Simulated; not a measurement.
# Cl8SeI3, r2SCAN: a self-consistent calculation at fixed positions

Program: an electronic-structure code (development build), plane waves with its own PAW datasets. The cell is a known structure type with other elements put in, then strained and with its atoms displaced. It was generated, and needn't be a real material.

## Input

Lengths are in Å, energies in eV and positions fractional. Keys for the starting density, mixing and convergence are left out.

```yaml
crystal:
  lattice:
    - [7.18785, 0.008651, -0.002507]
    - [1.064536, 7.100057, 0.007084]
    - [0.983236, 0.090173, 7.794314]
  atoms:
    - { symbol: Cl, position: [0.501638, 0.261072, 0.954624] }
    - { symbol: Cl, position: [0.524625, 0.773742, 0.130288] }
    - { symbol: Cl, position: [0.858144, 0.201773, 0.491013] }
    - { symbol: Cl, position: [0.156546, 0.820276, 0.504392] }
    - { symbol: Cl, position: [0.728005, 0.649335, 0.432547] }
    - { symbol: Cl, position: [0.260997, 0.268398, 0.545175] }
    - { symbol: Se, position: [0.00818, 0.515434, 0.492946] }
    - { symbol: I, position: [0.0091, 0.974669, 0.993638] }
    - { symbol: I, position: [0.638517, 0.271024, 0.161842] }
    - { symbol: I, position: [0.403636, 0.707967, 0.834929] }
    - { symbol: Cl, position: [0.0927, 0.470505, 0.245626] }
    - { symbol: Cl, position: [0.880721, 0.539383, 0.786428] }
kpoints:
  mp_grid: { grid: [3, 3, 3], shift: [0.5, 0.0, 0.0] }
magnetization:
  spin_polarized: false
scf:
  occupations: { method: cold, width: 0.0116 }
  lower_state_search: "off"
hamiltonian:
  pseudopotentials: { kind: paw }
  xc: r2scan
basis:
  ecutwfc: 500
```

## Result

- Free energy: -36728.8264 eV per cell, -3060.7355 eV per atom (its zero depends on the PAW datasets)
- Energy extrapolated to zero smearing: -36728.8260 eV per cell
- Valence electrons: 123
- k-points at the start of the run: 14
- Spin: not polarised

Electrons near each atom are the smooth valence density's integral over a sphere (radii in Å: Cl 1.28, Se 1.40, I 1.40). The spheres may overlap, only waves up to 11 Å⁻¹ are summed, and the values aren't ionic charges.

| Atom | Electrons |
|---|---|
| Cl 1 | 6.49 |
| Cl 2 | 6.02 |
| Cl 3 | 6.10 |
| Cl 4 | 6.03 |
| Cl 5 | 6.22 |
| Cl 6 | 6.14 |
| Se 7 | 15.32 |
| I 8 | 14.86 |
| I 9 | 15.25 |
| I 10 | 14.77 |
| Cl 11 | 6.43 |
| Cl 12 | 6.16 |

Long-wave Fourier components of the smooth valence density, as its integral over the cell times exp(-iG·r), in electrons:

| h k l | d, Å | Re | Im |
|---|---|---|---|
| 0 0 1 | 7.795 | 4.02 | -3.77 |
| 0 1 0 | 7.098 | -16.7 | 2.28 |
| 1 0 0 | 7.054 | 11.2 | 2.82 |
| 1 0 1 | 5.579 | -10.0 | 3.31 |
| 1 1 0 | 5.417 | 12.8 | -2.63 |
| 0 1 1 | 5.281 | 5.87 | 1.09 |
| 0 1 -1 | 5.216 | 39.6 | 0.79 |
| 1 0 -1 | 4.940 | -36.3 | 3.71 |
| 1 1 1 | 4.680 | 44.3 | 5.14 |
| 1 -1 0 | 4.672 | -15.2 | -3.94 |
| 1 1 -1 | 4.248 | 21.7 | 1.41 |
| 1 -1 1 | 4.142 | 7.96 | 4.06 |
| 0 0 2 | 3.897 | 23.8 | 2.70 |
| 1 -1 -1 | 3.885 | 20.4 | -6.18 |

This state isn't known to be the ground state.
